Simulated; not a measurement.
# Co5Hf, PBE: a self-consistent calculation at fixed positions

Program: an electronic-structure code (development build), plane waves with its own PAW datasets. The cell is a known structure type with other elements put in, then strained and with its atoms displaced. It was generated, and needn't be a real material.

## Input

Lengths are in Å, energies in eV and positions fractional. Keys for the starting density, mixing and convergence are left out.

```yaml
crystal:
  lattice:
    - [2.38434, 4.140498, -0.001848]
    - [-2.39128, 4.144504, 0.001087]
    - [-0.002383, -0.000357, 3.879909]
  atoms:
    - { symbol: Co, position: [0.479061, 0.511357, 0.501567] }
    - { symbol: Co, position: [0.530506, 0.983243, 0.469441] }
    - { symbol: Co, position: [0.989923, 0.497581, 0.498534] }
    - { symbol: Hf, position: [0.004177, 0.983233, 0.014126] }
    - { symbol: Co, position: [0.345343, 0.327322, 0.991345] }
    - { symbol: Co, position: [0.671783, 0.646342, 0.009497] }
kpoints:
  mp_grid: { grid: [4, 4, 5], shift: [0.5, 0.0, 0.5] }
magnetization:
  spin_polarized: false
scf:
  occupations: { method: fermi_dirac }
  lower_state_search: "off"
hamiltonian:
  pseudopotentials: { kind: paw }
  xc: pbe
basis:
  ecutwfc: 420
```

## Result

- Free energy: -41352.4356 eV per cell, -6892.0726 eV per atom (its zero depends on the PAW datasets)
- Energy extrapolated to zero smearing: -41352.2434 eV per cell
- Valence electrons: 111
- k-points at the start of the run: 40
- Spin: not polarised

Electrons near each atom are the smooth valence density's integral over a sphere (radii in Å: Co 1.39, Hf 1.40). The spheres may overlap, only waves up to 11 Å⁻¹ are summed, and the values aren't ionic charges.

| Atom | Electrons |
|---|---|
| Co 1 | 17.06 |
| Co 2 | 17.07 |
| Co 3 | 17.04 |
| Hf 4 | 23.91 |
| Co 5 | 17.04 |
| Co 6 | 17.11 |

Long-wave Fourier components of the smooth valence density, as its integral over the cell times exp(-iG·r), in electrons:

| h k l | d, Å | Re | Im |
|---|---|---|---|
| 1 1 0 | 4.143 | -6.48 | 2.25 |
| 0 1 0 | 4.141 | -9.40 | 3.21 |
| 1 0 0 | 4.135 | -8.35 | 2.03 |
| 0 0 1 | 3.880 | 6.15 | -4.55 |
| 0 1 1 | 2.833 | 17.4 | -4.97 |
| 1 1 -1 | 2.832 | 18.7 | -0.88 |
| 1 1 1 | 2.832 | 16.8 | 1.28 |
| 1 0 -1 | 2.831 | 14.0 | -1.77 |
| 0 1 -1 | 2.830 | 14.3 | 2.37 |
| 1 0 1 | 2.828 | 17.2 | -0.66 |
| 1 2 0 | 2.392 | 24.8 | 6.01 |
| 2 1 0 | 2.389 | 25.2 | -6.44 |
| 1 -1 0 | 2.388 | 25.3 | 0.00 |
| 2 2 0 | 2.071 | 29.5 | 2.33 |

This state isn't known to be the ground state.
